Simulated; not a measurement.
# AuTb2Si4Al5, a composed functional: a self-consistent calculation at fixed positions

Program: an electronic-structure code (development build), plane waves with its own PAW datasets. The cell is a crystal's, with a point defect. It was generated, and needn't be a real material.

## Input

Lengths are in Å, energies in eV and positions fractional. Keys for the starting density, mixing and convergence are left out.

```yaml
crystal:
  lattice:
    - [2.175359, 3.743388, 0.037252]
    - [-2.091377, 3.694901, -0.025908]
    - [0.225905, -2.453102, 17.013229]
  atoms:
    - { symbol: Au, position: [0.02686, 0.986435, 0.008135] }
    - { symbol: Tb, position: [0.384678, 0.448073, 0.304063] }
    - { symbol: Tb, position: [0.608836, 0.605401, 0.696481] }
    - { symbol: Si, position: [0.095849, 0.094718, 0.398498] }
    - { symbol: Si, position: [0.911973, 0.859069, 0.598429] }
    - { symbol: Al, position: [0.651733, 0.660967, 0.050128] }
    - { symbol: Al, position: [0.316845, 0.39642, 0.949908] }
    - { symbol: Al, position: [0.851962, 0.764472, 0.446726] }
    - { symbol: Al, position: [0.201575, 0.175801, 0.542198] }
    - { symbol: Si, position: [0.791471, 0.671388, 0.210335] }
    - { symbol: Si, position: [0.23875, 0.265269, 0.802357] }
    - { symbol: Al, position: [0.982801, 0.983202, 0.838161] }
kpoints:
  mp_grid: { grid: [5, 5, 1], shift: [0.5, 0.5, 0.5] }
magnetization:
  spin_polarized: false
scf:
  occupations: { method: fermi_dirac }
  lower_state_search: "off"
hamiltonian:
  pseudopotentials: { kind: paw }
  xc: { exchange: { slater: 0.69, rpbe: 0.31 }, correlation: lyp }
basis:
  ecutwfc: 420
```

## Result

- Free energy: -37355.0412 eV per cell, -3112.9201 eV per atom (its zero depends on the PAW datasets)
- Energy extrapolated to zero smearing: -37354.1631 eV per cell
- Valence electrons: 88
- k-points at the start of the run: 13
- Spin: not polarised

Electrons near each atom are the smooth valence density's integral over a sphere (radii in Å: Au 1.40, Tb 1.40, Si 1.40, Al 1.40). The spheres may overlap, only waves up to 11 Å⁻¹ are summed, and the values aren't ionic charges.

| Atom | Electrons |
|---|---|
| Au 1 | 18.12 |
| Tb 2 | 16.94 |
| Tb 3 | 16.89 |
| Si 4 | 3.48 |
| Si 5 | 3.36 |
| Al 6 | 2.17 |
| Al 7 | 2.29 |
| Al 8 | 2.13 |
| Al 9 | 2.09 |
| Si 10 | 2.98 |
| Si 11 | 3.50 |
| Al 12 | 2.13 |

Long-wave Fourier components of the smooth valence density, as its integral over the cell times exp(-iG·r), in electrons:

| h k l | d, Å | Re | Im |
|---|---|---|---|
| 0 0 1 | 17.011 | 3.76 | 1.13 |
| 0 0 2 | 8.506 | -6.48 | 1.20 |
| 0 0 3 | 5.670 | 39.0 | -2.20 |
| 0 0 4 | 4.253 | 19.8 | -4.40 |
| 1 0 0 | 3.733 | -2.25 | -3.19 |
| 1 1 -1 | 3.708 | -10.4 | 2.95 |
| 1 0 -1 | 3.682 | 30.1 | -1.55 |
| 1 1 0 | 3.681 | 19.6 | -2.64 |
| 0 1 0 | 3.648 | -7.72 | 5.67 |
| 0 1 -1 | 3.639 | 26.7 | -2.91 |
| 1 0 1 | 3.612 | 3.18 | -2.82 |
| 1 1 -2 | 3.567 | 21.2 | -1.40 |
| 0 1 1 | 3.499 | 8.37 | 1.89 |
| 1 1 1 | 3.497 | 29.6 | -4.29 |

This state isn't known to be the ground state.
